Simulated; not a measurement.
# Zr2W4, r2SCAN: a self-consistent calculation at fixed positions

Program: an electronic-structure code (development build), plane waves with its own PAW datasets. The cell is strained, with displaced atoms. It was generated, and needn't be a real material.

## Input

Lengths are in Å, energies in eV and positions fractional. Keys for the starting density, mixing and convergence are left out.

```yaml
crystal:
  lattice:
    - [0.013508, 3.871933, 3.756298]
    - [3.815717, 0.036854, 3.732952]
    - [3.830715, 3.863585, 0.021856]
  atoms:
    - { symbol: Zr, position: [0.005029, 0.982447, 0.012561] }
    - { symbol: Zr, position: [0.25867, 0.230154, 0.272025] }
    - { symbol: W, position: [0.610786, 0.638907, 0.638961] }
    - { symbol: W, position: [0.125836, 0.620534, 0.639963] }
    - { symbol: W, position: [0.609859, 0.635066, 0.131352] }
    - { symbol: W, position: [0.653281, 0.115669, 0.624761] }
kpoints:
  mp_grid: { grid: [4, 4, 4], shift: [0.5, 0.5, 0.0] }
magnetization:
  spin_polarized: false
scf:
  occupations: { method: fermi_dirac, width: 0.1219 }
  lower_state_search: "off"
hamiltonian:
  pseudopotentials: { kind: paw }
  xc: r2scan
basis:
  ecutwfc: 500
```

## Result

- Free energy: -49979.7249 eV per cell, -8329.9542 eV per atom (its zero depends on the PAW datasets)
- Energy extrapolated to zero smearing: -49979.6488 eV per cell
- Valence electrons: 80
- k-points at the start of the run: 32
- Spin: not polarised

Electrons near each atom are the smooth valence density's integral over a sphere (radii in Å: Zr 1.40, W 1.40). The spheres may overlap, only waves up to 11 Å⁻¹ are summed, and the values aren't ionic charges.

| Atom | Electrons |
|---|---|
| Zr 1 | 9.98 |
| Zr 2 | 9.99 |
| W 3 | 12.69 |
| W 4 | 12.69 |
| W 5 | 12.70 |
| W 6 | 12.71 |

Long-wave Fourier components of the smooth valence density, as the integral over the cell of the density times exp(-iG·r), in electrons:

| h k l | d, Å | Re | Im |
|---|---|---|---|
| 1 1 1 | 4.414 | -6.27 | -5.25 |
| 1 0 0 | 4.394 | -6.44 | 5.54 |
| 0 0 1 | 4.380 | -6.17 | 6.43 |
| 0 1 0 | 4.358 | -3.70 | 8.30 |
| 1 0 1 | 3.849 | -1.13 | 0.70 |
| 0 1 1 | 3.816 | -1.86 | 0.43 |
| 1 1 0 | 3.733 | 1.19 | 0.00 |
| 1 1 2 | 2.720 | 10.2 | -1.86 |
| 1 -1 0 | 2.700 | 10.1 | 2.22 |
| 2 1 1 | 2.696 | 9.94 | -1.61 |
| 1 0 -1 | 2.669 | 9.98 | -0.74 |
| 1 2 1 | 2.668 | 10.1 | 1.54 |
| 0 1 -1 | 2.664 | 9.79 | 2.78 |
| 2 1 2 | 2.325 | 10.6 | -11.4 |

This state isn't known to be the ground state.
